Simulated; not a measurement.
# TiSe, PBEsol with spin-orbit coupling: a self-consistent calculation at fixed positions

Program: an electronic-structure code (development build), plane waves with its own PAW datasets. The cell is a known structure type with other elements put in, at an estimated volume. It was generated, and needn't be a real material.

## Input

Lengths are in Å, energies in eV and positions fractional. Keys for the starting density, mixing and convergence are left out.

```yaml
crystal:
  lattice:
    - [0.0, 2.68411593, 2.68411593]
    - [2.68411593, 0.0, 2.68411593]
    - [2.68411593, 2.68411593, 0.0]
  atoms:
    - { symbol: Ti, position: [0.0, 0.0, 0.0], spin: 1, spin_axis: [-0.34607, 0.82925, 0.43884] }
    - { symbol: Se, position: [0.5, 0.5, 0.5] }
kpoints:
  mp_grid: { grid: [6, 6, 6], shift: [0.0, 0.0, 0.0] }
magnetization:
  noncollinear: true
  spin_orbit: true
scf:
  occupations: { method: fermi_dirac }
hamiltonian:
  pseudopotentials: { kind: paw_fr }
  xc: pbesol
basis:
  ecutwfc: 420
```

## Result

- Free energy: -7900.0580 eV per cell, -3950.0290 eV per atom (its zero depends on the PAW datasets)
- Energy extrapolated to zero smearing: -7900.0085 eV per cell
- Valence electrons: 28
- k-points at the start of the run: 112
- Spin: spinor wavefunctions
- Total spin moment of the cell: about (-0.2, 0.5, 0.3) μB

Electrons near each atom are the smooth valence density's integral over a sphere (radii in Å: Ti 1.40, Se 1.40). The spheres may overlap, only waves up to 11 Å⁻¹ are summed, and the values aren't ionic charges. The spin moments are the program's own, under a smooth weight round each atom that overlaps its neighbours', so an atom can show some of a neighbour's spin and they needn't add up to the total.

| Atom | Electrons | Spin moment (x, y, z), μB |
|---|---|---|
| Ti 1 | 10.81 | -0.16, 0.38, 0.20 |
| Se 2 | 15.23 | 0.00, 0.01, 0.00 |

Long-wave Fourier components of the smooth valence density, as the integral over the cell of the density times exp(-iG·r), in electrons:

| h k l | d, Å | Re | Im |
|---|---|---|---|
| 0 0 1 | 3.099 | -3.65 | 0.00 |
| 0 1 0 | 3.099 | -3.65 | 0.00 |
| 1 0 0 | 3.099 | -3.65 | 0.00 |
| 1 1 1 | 3.099 | -3.65 | 0.00 |
| 0 1 1 | 2.684 | 16.7 | 0.00 |
| 1 0 1 | 2.684 | 16.7 | 0.00 |
| 1 1 0 | 2.684 | 16.7 | 0.00 |
| 0 1 -1 | 1.898 | 11.9 | 0.00 |
| 1 0 -1 | 1.898 | 11.9 | 0.00 |
| 1 1 2 | 1.898 | 11.9 | 0.00 |
| 1 2 1 | 1.898 | 11.9 | 0.00 |
| 1 -1 0 | 1.898 | 11.9 | 0.00 |
| 2 1 1 | 1.898 | 11.9 | 0.00 |
| 0 1 2 | 1.619 | -2.61 | 0.00 |

This state isn't known to be the ground state.
